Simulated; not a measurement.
# GeBaSiH, r2SCAN: a self-consistent calculation at fixed positions

Program: an electronic-structure code (development build), plane waves with its own PAW datasets. The cell is a known structure type with other elements put in, at an estimated volume. It was generated, and needn't be a real material.

## Input

Lengths are in Å, energies in eV and positions fractional. Keys for the starting density, mixing and convergence are left out.

```yaml
crystal:
  lattice:
    - [2.126211, 3.682705, 0.0]
    - [-2.126211, 3.682705, 0.0]
    - [0.0, 0.0, 5.091349]
  atoms:
    - { symbol: Ge, position: [0.3333, 0.3334, 0.4437] }
    - { symbol: Ba, position: [0.0, 0.0, 0.0] }
    - { symbol: Si, position: [0.6667, 0.6666, 0.5432] }
    - { symbol: H, position: [0.6667, 0.6666, 0.873] }
kpoints:
  mp_grid: { grid: [5, 5, 4], shift: [0.0, 0.0, 0.0] }
magnetization:
  spin_polarized: false
scf:
  occupations: { method: fermi_dirac, width: 0.0476 }
  lower_state_search: "off"
hamiltonian:
  pseudopotentials: { kind: paw }
  xc: r2scan
basis:
  ecutwfc: 500
```

## Result

- Free energy: -10923.7950 eV per cell, -2730.9487 eV per atom (its zero depends on the PAW datasets)
- Energy extrapolated to zero smearing: -10923.7917 eV per cell
- Valence electrons: 29
- k-points at the start of the run: 33
- Spin: not polarised

Electrons near each atom are the smooth valence density's integral over a sphere (radii in Å: Ge 1.40, Ba 1.40, Si 1.40, H 0.66). The spheres may overlap, only waves up to 11 Å⁻¹ are summed, and the values aren't ionic charges.

| Atom | Electrons |
|---|---|
| Ge 1 | 13.09 |
| Ba 2 | 7.43 |
| Si 3 | 3.40 |
| H 4 | 0.70 |

Long-wave Fourier components of the smooth valence density, as its integral over the cell times exp(-iG·r), in electrons:

| h k l | d, Å | Re | Im |
|---|---|---|---|
| 0 0 1 | 5.091 | -6.70 | -2.91 |
| 0 1 0 | 3.683 | -1.97 | -7.23 |
| 1 1 0 | 3.683 | -1.96 | 7.23 |
| 1 0 0 | 3.683 | -1.96 | -7.23 |
| 0 1 1 | 2.984 | 4.55 | 8.74 |
| 0 1 -1 | 2.984 | 11.7 | 6.10 |
| 1 0 1 | 2.984 | 4.54 | 8.74 |
| 1 0 -1 | 2.984 | 11.7 | 6.10 |
| 1 1 1 | 2.984 | 11.7 | -6.10 |
| 1 1 -1 | 2.984 | 4.54 | -8.74 |
| 0 0 2 | 2.546 | 9.35 | 5.97 |
| 1 2 0 | 2.126 | 9.58 | 0.00 |
| 1 -1 0 | 2.126 | 9.58 | 0.00 |
| 2 1 0 | 2.126 | 9.58 | 0.00 |

This state isn't known to be the ground state.
